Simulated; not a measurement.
# O8Sr6Ni2, a composed functional: a self-consistent calculation at fixed positions

Program: an electronic-structure code (development build), plane waves with its own PAW datasets. The cell is a known structure type with other elements put in, then strained and with its atoms displaced. It was generated, and needn't be a real material.

## Input

Lengths are in Å, energies in eV and positions fractional. Keys for the starting density, mixing and convergence are left out.

```yaml
crystal:
  lattice:
    - [6.750353, -0.058509, -0.137717]
    - [2.605473, 6.458862, -0.091327]
    - [2.522633, 1.773236, 6.041234]
  atoms:
    - { symbol: O, position: [0.019413, 0.496074, 0.222939] }
    - { symbol: O, position: [0.243587, 0.955999, 0.501377] }
    - { symbol: O, position: [0.493312, 0.259296, 0.990145] }
    - { symbol: O, position: [0.977291, 0.474607, 0.767083] }
    - { symbol: O, position: [0.727252, 0.996055, 0.518543] }
    - { symbol: O, position: [0.501477, 0.740884, 0.975609] }
    - { symbol: Sr, position: [0.66676, 0.810383, 0.272494] }
    - { symbol: Sr, position: [0.253504, 0.665082, 0.840076] }
    - { symbol: Sr, position: [0.837901, 0.247327, 0.672318] }
    - { symbol: Sr, position: [0.350465, 0.151304, 0.744149] }
    - { symbol: Sr, position: [0.770236, 0.338768, 0.15194] }
    - { symbol: Sr, position: [0.166811, 0.751849, 0.324497] }
    - { symbol: O, position: [0.996099, 0.001721, 0.983478] }
    - { symbol: O, position: [0.478261, 0.493736, 0.519293] }
    - { symbol: Ni, position: [0.25412, 0.21635, 0.245818] }
    - { symbol: Ni, position: [0.756649, 0.764605, 0.73188] }
kpoints:
  mp_grid: { grid: [3, 3, 3], shift: [0.5, 0.0, 0.0] }
magnetization:
  spin_polarized: false
scf:
  occupations: { method: methfessel_paxton, width: 0.0282 }
  lower_state_search: "off"
hamiltonian:
  pseudopotentials: { kind: paw }
  xc: { exchange: pbe, correlation: pbe }
basis:
  ecutwfc: 420
```

## Result

- Free energy: -37497.0048 eV per cell, -2343.5628 eV per atom (its zero depends on the PAW datasets)
- Energy extrapolated to zero smearing: -37497.0047 eV per cell
- Valence electrons: 144
- k-points at the start of the run: 14
- Spin: not polarised

Electrons near each atom are the smooth valence density's integral over a sphere (radii in Å: O 0.95, Sr 1.40, Ni 1.38). The spheres may overlap, only waves up to 11 Å⁻¹ are summed, and the values aren't ionic charges.

| Atom | Electrons |
|---|---|
| O 1 | 5.58 |
| O 2 | 5.59 |
| O 3 | 5.57 |
| O 4 | 5.58 |
| O 5 | 5.67 |
| O 6 | 5.59 |
| Sr 7 | 8.05 |
| Sr 8 | 8.13 |
| Sr 9 | 8.11 |
| Sr 10 | 8.07 |
| Sr 11 | 8.07 |
| Sr 12 | 8.10 |
| O 13 | 5.57 |
| O 14 | 5.57 |
| Ni 15 | 17.71 |
| Ni 16 | 18.24 |

Long-wave Fourier components of the smooth valence density, as its integral over the cell times exp(-iG·r), in electrons:

| h k l | d, Å | Re | Im |
|---|---|---|---|
| 0 1 0 | 6.228 | 3.66 | 1.65 |
| 0 0 1 | 6.102 | 0.31 | 3.50 |
| 1 0 0 | 6.084 | -0.02 | -0.59 |
| 1 1 1 | 5.178 | -2.90 | 0.03 |
| 0 1 1 | 5.125 | -22.9 | -4.47 |
| 1 1 0 | 5.099 | -20.0 | -2.83 |
| 1 0 1 | 4.974 | -21.0 | -3.59 |
| 1 -1 0 | 3.860 | 13.4 | -1.30 |
| 0 1 -1 | 3.857 | 11.0 | -4.34 |
| 1 0 -1 | 3.854 | 21.0 | -0.29 |
| 1 2 1 | 3.415 | 35.5 | 4.82 |
| 1 1 2 | 3.336 | 42.1 | 7.30 |
| 2 1 1 | 3.323 | 41.0 | 5.29 |
| 1 -1 -1 | 3.281 | 2.86 | -0.66 |

This state isn't known to be the ground state.
